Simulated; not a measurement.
# IrMn3N, a composed functional: a self-consistent calculation at fixed positions

Program: an electronic-structure code (development build), plane waves with its own PAW datasets. The cell is strained, with displaced atoms. It was generated, and needn't be a real material.

## Input

Lengths are in Å, energies in eV and positions fractional. Keys for the starting density, mixing and convergence are left out.

```yaml
crystal:
  lattice:
    - [3.987894, -0.004011, -0.014819]
    - [-0.004011, 4.007008, 0.005505]
    - [-0.014819, 0.005505, 4.00269]
  atoms:
    - { symbol: Ir, position: [0.996024, 0.996704, 0.981252], spin: 1.0 }
    - { symbol: Mn, position: [0.990672, 0.537253, 0.480162], spin: 4.5 }
    - { symbol: Mn, position: [0.44657, 0.908623, 0.48557], spin: 4.5 }
    - { symbol: Mn, position: [0.495459, 0.514128, 0.956167], spin: 4.5 }
    - { symbol: "N", position: [0.52971, 0.516434, 0.501933] }
kpoints:
  mp_grid: { grid: [5, 5, 5], shift: [0, 0, 0] }
magnetization:
  spin_polarized: true
scf:
  occupations: { method: fermi_dirac }
hamiltonian:
  pseudopotentials: { kind: paw }
  xc:
    exchange: pbe
    correlation: pbe
    exx: { coeff: 0.154, omega: 0.306 }
basis:
  ecutwfc: 420
```

## Result

- Free energy: -24013.9316 eV per cell, -4802.7863 eV per atom (its zero depends on the PAW datasets)
- Energy extrapolated to zero smearing: -24013.8948 eV per cell
- Valence electrons: 67
- k-points at the start of the run: 63
- Spin: collinear
- Total spin moment of the cell: about 3.9 μB

Electrons near each atom are the smooth valence density's integral over a sphere (radii in Å: Ir 1.40, Mn 1.40, N 1.02). The spheres may overlap, only waves up to 11 Å⁻¹ are summed, and the values aren't ionic charges. The spin moments are the program's own, from other spheres that don't overlap.

| Atom | Electrons | Spin moment, μB |
|---|---|---|
| Ir 1 | 15.93 | 0.17 |
| Mn 2 | 14.89 | 3.01 |
| Mn 3 | 15.50 | -2.49 |
| Mn 4 | 14.84 | 3.00 |
| N 5 | 5.46 | -0.05 |

Long-wave Fourier components of the smooth valence density, as its integral over the cell times exp(-iG·r), in electrons:

| h k l | d, Å | Re | Im |
|---|---|---|---|
| 0 1 0 | 4.007 | -4.94 | 11.1 |
| 0 0 1 | 4.003 | -3.82 | 2.23 |
| 1 0 0 | 3.988 | -2.70 | -2.54 |
| 0 1 1 | 2.836 | 4.79 | -8.25 |
| 1 0 -1 | 2.836 | 2.57 | 4.10 |
| 1 -1 0 | 2.829 | 3.23 | 0.38 |
| 0 1 -1 | 2.828 | 3.75 | -5.80 |
| 1 1 0 | 2.824 | 6.50 | -7.30 |
| 1 0 1 | 2.815 | 2.16 | -0.05 |
| 1 -1 -1 | 2.318 | 29.6 | -3.37 |
| 1 1 -1 | 2.311 | 26.7 | 1.13 |
| 1 1 1 | 2.304 | 26.0 | 10.6 |
| 1 -1 1 | 2.303 | 28.6 | 6.57 |
| 0 2 0 | 2.003 | 24.8 | 1.96 |

This state isn't known to be the ground state.
